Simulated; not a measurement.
# Bi2Zn2Na4, PBEsol: a self-consistent calculation at fixed positions

Program: an electronic-structure code (development build), plane waves with its own PAW datasets. The cell is a known structure type with other elements put in, at an estimated volume. It was generated, and needn't be a real material.

## Input

Lengths are in Å, energies in eV and positions fractional. Keys for the starting density, mixing and convergence are left out.

```yaml
crystal:
  lattice:
    - [4.855807, 3.919532, 0.0]
    - [4.855807, -3.919532, 0.0]
    - [0.0, 0.0, -5.810994]
  atoms:
    - { symbol: Bi, position: [0.76858, 0.23142, 0.75] }
    - { symbol: Bi, position: [0.23142, 0.76858, 0.25] }
    - { symbol: Zn, position: [0.5, 0.5, 0.0] }
    - { symbol: Zn, position: [0.5, 0.5, 0.5] }
    - { symbol: Na, position: [0.31534, 0.03424, 0.75] }
    - { symbol: Na, position: [0.68466, 0.96576, 0.25] }
    - { symbol: Na, position: [0.03424, 0.31534, 0.25] }
    - { symbol: Na, position: [0.96576, 0.68466, 0.75] }
kpoints:
  mp_grid: { grid: [3, 3, 3], shift: [0.5, 0.5, 0.0] }
magnetization:
  spin_polarized: false
scf:
  occupations: { method: fermi_dirac }
  lower_state_search: "off"
hamiltonian:
  pseudopotentials: { kind: paw }
  xc: pbesol
basis:
  ecutwfc: 420
```

## Result

- Free energy: -36950.1739 eV per cell, -4618.7717 eV per atom (its zero depends on the PAW datasets)
- Energy extrapolated to zero smearing: -36950.1120 eV per cell
- Valence electrons: 90
- k-points at the start of the run: 8
- Spin: not polarised

Electrons near each atom are the smooth valence density's integral over a sphere (radii in Å: Bi 1.40, Zn 1.40, Na 1.40). The spheres may overlap, only waves up to 11 Å⁻¹ are summed, and the values aren't ionic charges.

| Atom | Electrons |
|---|---|
| Bi 1 | 13.04 |
| Bi 2 | 13.04 |
| Zn 3 | 11.22 |
| Zn 4 | 11.22 |
| Na 5 | 8.23 |
| Na 6 | 8.23 |
| Na 7 | 8.23 |
| Na 8 | 8.23 |

Long-wave Fourier components of the smooth valence density, as its integral over the cell times exp(-iG·r), in electrons:

| h k l | d, Å | Re | Im |
|---|---|---|---|
| 0 1 0 | 6.100 | -9.36 | 0.00 |
| 1 0 0 | 6.100 | -9.36 | 0.00 |
| 1 1 0 | 4.856 | 25.6 | 0.00 |
| 0 1 1 | 4.207 | 10.6 | 0.00 |
| 0 1 -1 | 4.207 | -10.6 | 0.00 |
| 1 0 1 | 4.207 | -10.6 | 0.00 |
| 1 0 -1 | 4.207 | 10.6 | 0.00 |
| 1 -1 0 | 3.920 | -6.26 | 0.00 |
| 1 -1 1 | 3.249 | 22.8 | 0.00 |
| 1 -1 -1 | 3.249 | -22.8 | 0.00 |
| 0 2 0 | 3.050 | 4.39 | 0.00 |
| 2 0 0 | 3.050 | 4.39 | 0.00 |
| 1 2 0 | 2.992 | -31.6 | 0.00 |
| 2 1 0 | 2.992 | -31.6 | 0.00 |

This state isn't known to be the ground state.
